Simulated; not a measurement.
# AsLu, a composed functional: a self-consistent calculation at fixed positions

Program: an electronic-structure code (development build), plane waves with its own PAW datasets. The cell is a crystal's, with a point defect. It was generated, and needn't be a real material.

## Input

Lengths are in Å, energies in eV and positions fractional. Keys for the starting density, mixing and convergence are left out.

```yaml
crystal:
  lattice:
    - [-0.007193, 2.691928, 2.688745]
    - [2.73031, -0.031702, 2.713254]
    - [2.715883, 2.702009, -0.017275]
  atoms:
    - { symbol: As, position: [0.509772, 0.506393, 0.454301] }
    - { symbol: Lu, position: [0.010766, 0.977162, 0.972297] }
kpoints:
  mp_grid: { grid: [4, 3, 4], shift: [0, 0, 0] }
magnetization:
  spin_polarized: false
scf:
  occupations: { method: fermi_dirac, width: 0.0703 }
hamiltonian:
  pseudopotentials: { kind: paw }
  xc:
    exchange: pbe
    correlation: pbe
    exx: [{ coeff: 0.392, omega: 0.531 }, { coeff: 0.112 }]
basis:
  ecutwfc: 420
```

## Result

The hybrid ran on the mesh above. Its free energy and density were then corrected to a 6×6×6 mesh, by adding the change that a PBE run showed between the two meshes.

- Free energy: -19591.9478 eV per cell, -9795.9739 eV per atom (its zero depends on the PAW datasets)
- Valence electrons: 40
- k-points at the start of the run: 26
- Spin: not polarised

Electrons near each atom are the smooth valence density's integral over a sphere (radii in Å: As 1.40, Lu 1.40). The spheres may overlap, only waves up to 11 Å⁻¹ are summed, and the values aren't ionic charges.

| Atom | Electrons |
|---|---|
| As 1 | 14.55 |
| Lu 2 | 23.07 |

Long-wave Fourier components of the smooth valence density, as its integral over the cell times exp(-iG·r), in electrons:

| h k l | d, Å | Re | Im |
|---|---|---|---|
| 0 1 0 | 3.164 | 7.03 | 2.97 |
| 0 0 1 | 3.142 | 7.35 | 0.08 |
| 1 0 0 | 3.126 | 7.15 | -0.55 |
| 1 1 1 | 3.115 | 6.79 | 2.43 |
| 0 1 1 | 2.727 | 24.6 | 7.37 |
| 1 0 1 | 2.712 | 25.3 | 3.84 |
| 1 1 0 | 2.709 | 25.5 | 0.26 |
| 0 1 -1 | 1.932 | 18.6 | -2.57 |
| 1 -1 0 | 1.931 | 18.7 | -2.68 |
| 1 2 1 | 1.924 | 17.9 | 5.61 |
| 1 0 -1 | 1.919 | 18.1 | -5.21 |
| 1 1 2 | 1.915 | 17.0 | 8.04 |
| 2 1 1 | 1.902 | 18.4 | 2.99 |
| 0 2 1 | 1.650 | 3.37 | 3.28 |

This state isn't known to be the ground state.
